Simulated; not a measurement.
# Cs2Pt3S4, a composed functional: a self-consistent calculation at fixed positions

Program: an electronic-structure code (development build), plane waves with its own PAW datasets. The cell is a known structure type with other elements put in, then strained and with its atoms displaced. It was generated, and needn't be a real material.

## Input

Lengths are in Å, energies in eV and positions fractional. Keys for the starting density, mixing and convergence are left out.

```yaml
crystal:
  lattice:
    - [-3.395002, 5.706989, 0.235911]
    - [3.07014, 0.097947, 6.597165]
    - [3.10742, 5.537464, 0.061919]
  atoms:
    - { symbol: Cs, position: [0.327792, 0.671856, 0.648391] }
    - { symbol: Cs, position: [0.546523, 0.262265, 0.419223] }
    - { symbol: Pt, position: [0.036397, 0.00808, 0.017857] }
    - { symbol: S, position: [0.2992, 0.238021, 0.033519] }
    - { symbol: S, position: [0.970549, 0.248356, 0.686628] }
    - { symbol: S, position: [0.688157, 0.72255, 0.019979] }
    - { symbol: S, position: [0.062651, 0.730681, 0.244613] }
    - { symbol: Pt, position: [0.976959, 0.00367, 0.485797] }
    - { symbol: Pt, position: [0.513723, 0.073733, 0.002577] }
kpoints:
  mp_grid: { grid: [4, 3, 4], shift: [0.5, 0.5, 0.5] }
magnetization:
  spin_polarized: false
scf:
  occupations: { method: fermi_dirac }
  lower_state_search: "off"
hamiltonian:
  pseudopotentials: { kind: paw }
  xc: { exchange: { slater: 0.51, rpw86: 0.49 }, correlation: pbe }
basis:
  ecutwfc: 420
```

## Result

- Free energy: -51817.8810 eV per cell, -5757.5423 eV per atom (its zero depends on the PAW datasets)
- Energy extrapolated to zero smearing: -51817.8320 eV per cell
- Valence electrons: 96
- k-points at the start of the run: 24
- Spin: not polarised

Electrons near each atom are the smooth valence density's integral over a sphere (radii in Å: Cs 1.40, Pt 1.40, S 1.32). The spheres may overlap, only waves up to 11 Å⁻¹ are summed, and the values aren't ionic charges.

| Atom | Electrons |
|---|---|
| Cs 1 | 6.67 |
| Cs 2 | 6.70 |
| Pt 3 | 17.03 |
| S 4 | 6.03 |
| S 5 | 5.20 |
| S 6 | 5.02 |
| S 7 | 5.20 |
| Pt 8 | 16.78 |
| Pt 9 | 17.17 |

Long-wave Fourier components of the smooth valence density, as the integral over the cell of the density times exp(-iG·r), in electrons:

| h k l | d, Å | Re | Im |
|---|---|---|---|
| 0 1 0 | 6.670 | 41.7 | -9.10 |
| 1 0 1 | 5.611 | -11.3 | -4.80 |
| 1 0 0 | 5.418 | 11.6 | -4.57 |
| 1 -1 0 | 5.141 | 16.6 | -6.78 |
| 0 0 1 | 5.119 | 13.5 | -3.27 |
| 0 1 1 | 5.053 | 15.7 | -7.60 |
| 1 1 1 | 4.407 | -14.9 | -0.52 |
| 1 -1 1 | 4.188 | -15.4 | -14.3 |
| 1 1 0 | 3.646 | 14.9 | 7.37 |
| 0 1 -1 | 3.490 | 10.7 | 0.49 |
| 0 2 1 | 3.427 | 8.20 | -11.7 |
| 1 -2 0 | 3.399 | 19.0 | -7.39 |
| 0 2 0 | 3.335 | 13.2 | -16.2 |
| 2 0 1 | 3.271 | -2.46 | -15.4 |

This state isn't known to be the ground state.
